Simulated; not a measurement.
# Cl2Li6, r2SCAN: a self-consistent calculation at fixed positions

Program: an electronic-structure code (development build), plane waves with its own PAW datasets. The cell is a known structure type with other elements put in, then strained and with its atoms displaced. It was generated, and needn't be a real material.

## Input

Lengths are in Å, energies in eV and positions fractional. Keys for the starting density, mixing and convergence are left out.

```yaml
crystal:
  lattice:
    - [2.23666, 3.863675, -0.085083]
    - [-2.381989, 3.94758, 0.005004]
    - [-0.160379, -0.082308, 8.030724]
  atoms:
    - { symbol: Cl, position: [0.33145, 0.341823, 0.245177] }
    - { symbol: Cl, position: [0.677865, 0.659469, 0.750696] }
    - { symbol: Li, position: [0.006833, 0.006327, 0.24894] }
    - { symbol: Li, position: [0.986082, 0.012881, 0.744981] }
    - { symbol: Li, position: [0.324986, 0.329909, 0.594175] }
    - { symbol: Li, position: [0.664635, 0.672861, 0.095367] }
    - { symbol: Li, position: [0.328648, 0.335317, 0.901934] }
    - { symbol: Li, position: [0.667191, 0.658269, 0.410555] }
kpoints:
  mp_grid: { grid: [5, 5, 3], shift: [0.5, 0.0, 0.0] }
magnetization:
  spin_polarized: false
scf:
  occupations: { method: cold, width: 0.1413 }
  lower_state_search: "off"
hamiltonian:
  pseudopotentials: { kind: paw }
  xc: r2scan
basis:
  ecutwfc: 500
```

## Result

- Free energy: -3401.4320 eV per cell, -425.1790 eV per atom (its zero depends on the PAW datasets)
- Energy extrapolated to zero smearing: -3401.4317 eV per cell
- Valence electrons: 32
- k-points at the start of the run: 38
- Spin: not polarised

Electrons near each atom are the smooth valence density's integral over a sphere (radii in Å: Cl 1.28, Li 1.40). The spheres may overlap, only waves up to 11 Å⁻¹ are summed, and the values aren't ionic charges.

| Atom | Electrons |
|---|---|
| Cl 1 | 6.19 |
| Cl 2 | 6.19 |
| Li 3 | 2.57 |
| Li 4 | 2.58 |
| Li 5 | 2.48 |
| Li 6 | 2.47 |
| Li 7 | 2.48 |
| Li 8 | 2.48 |

Long-wave Fourier components of the smooth valence density, as its integral over the cell times exp(-iG·r), in electrons:

| h k l | d, Å | Re | Im |
|---|---|---|---|
| 0 0 1 | 8.025 | 0.05 | 0.11 |
| 0 1 0 | 4.038 | -4.80 | -0.28 |
| 0 0 2 | 4.012 | -10.1 | -0.41 |
| 1 0 0 | 3.908 | -3.88 | 0.12 |
| 1 1 0 | 3.903 | -4.39 | -0.14 |
| 0 1 1 | 3.642 | -3.45 | 0.01 |
| 1 0 -1 | 3.577 | 3.94 | -0.39 |
| 0 1 -1 | 3.573 | 3.35 | 0.00 |
| 1 1 -1 | 3.540 | -3.67 | 0.62 |
| 1 1 1 | 3.480 | 3.36 | -0.16 |
| 1 0 1 | 3.453 | -4.08 | 0.15 |
| 0 1 2 | 2.881 | -1.20 | 0.12 |
| 1 0 -2 | 2.864 | -1.47 | -0.03 |
| 1 1 -2 | 2.828 | -1.66 | -0.29 |

This state isn't known to be the ground state.
